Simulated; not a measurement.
# Tb2Sb2, a composed functional +U: a self-consistent calculation at fixed positions

Program: an electronic-structure code (development build), plane waves with its own PAW datasets. The cell is a slab in vacuum. It was generated, and needn't be a real material.

## Input

Lengths are in Å, energies in eV and positions fractional. Keys for the starting density, mixing and convergence are left out.

```yaml
crystal:
  lattice:
    - [4.350537, 0.0, 0.0]
    - [2.13639, -3.735403, 0.0]
    - [0.0, 0.0, 22.18935186]
  atoms:
    - { symbol: Tb, position: [0.73904, 0.735218, 0.46576134] }
    - { symbol: Tb, position: [0.080154, 0.993569, 0.61693338] }
    - { symbol: Sb, position: [0.093506, 0.069228, 0.38306662] }
    - { symbol: Sb, position: [0.423058, 0.404416, 0.53981738] }
kpoints:
  mp_grid: { grid: [5, 5, 1], shift: [0.0, 0.5, 0.0] }
magnetization:
  spin_polarized: false
scf:
  occupations: { method: fermi_dirac }
hamiltonian:
  pseudopotentials: { kind: paw }
  xc: { exchange: { rpw86: 0.64, slater: 0.36 }, correlation: pbe }
  hubbard:
    projectors: all-electron-ortho-atomic
    sites: [{ species: Tb, l: f, u_eff: 3.28 }]
efield:
  axis: 3
  dipole_correction: true
basis:
  ecutwfc: 420
```

## Result

- Free energy: -32637.0816 eV per cell, -8159.2704 eV per atom (its zero depends on the PAW datasets)
- Energy extrapolated to zero smearing: -32636.9275 eV per cell
- Valence electrons: 68
- k-points at the start of the run: 13
- Spin: not polarised

Electrons near each atom are the smooth valence density's integral over a sphere (radii in Å: Tb 1.40, Sb 1.40). The spheres may overlap, only waves up to 11 Å⁻¹ are summed, and the values aren't ionic charges.

| Atom | Electrons |
|---|---|
| Tb 1 | 16.84 |
| Tb 2 | 16.81 |
| Sb 3 | 13.01 |
| Sb 4 | 13.39 |

Eigenvalues of the Hubbard occupation matrices (for one spin):

- Tb 1 4f: 0.02 0.07 0.11 0.99 1.00 1.00 1.00
- Tb 2 4f: 0.01 0.01 0.28 1.00 1.00 1.00 1.00

Long-wave Fourier components of the smooth valence density, as its integral over the cell times exp(-iG·r), in electrons:

| h k l | d, Å | Re | Im |
|---|---|---|---|
| 0 0 1 | 22.189 | -57.6 | 2.26 |
| 0 0 2 | 11.095 | 32.4 | -3.06 |
| 0 0 3 | 7.396 | -5.58 | 1.93 |
| 0 0 4 | 5.547 | -10.7 | 0.59 |
| 0 0 5 | 4.438 | 12.1 | -3.42 |
| 1 0 0 | 3.776 | 10.1 | -3.78 |
| 1 1 0 | 3.743 | 9.12 | -7.69 |
| 0 1 0 | 3.735 | 12.8 | 3.52 |
| 1 0 1 | 3.723 | -0.66 | 0.70 |
| 1 0 -1 | 3.723 | -9.71 | 0.86 |
| 0 0 6 | 3.698 | -2.93 | 5.34 |
| 1 1 1 | 3.690 | -9.46 | 12.5 |
| 1 1 -1 | 3.690 | -0.09 | -4.24 |
| 0 1 1 | 3.684 | -6.21 | -3.67 |

This state isn't known to be the ground state.
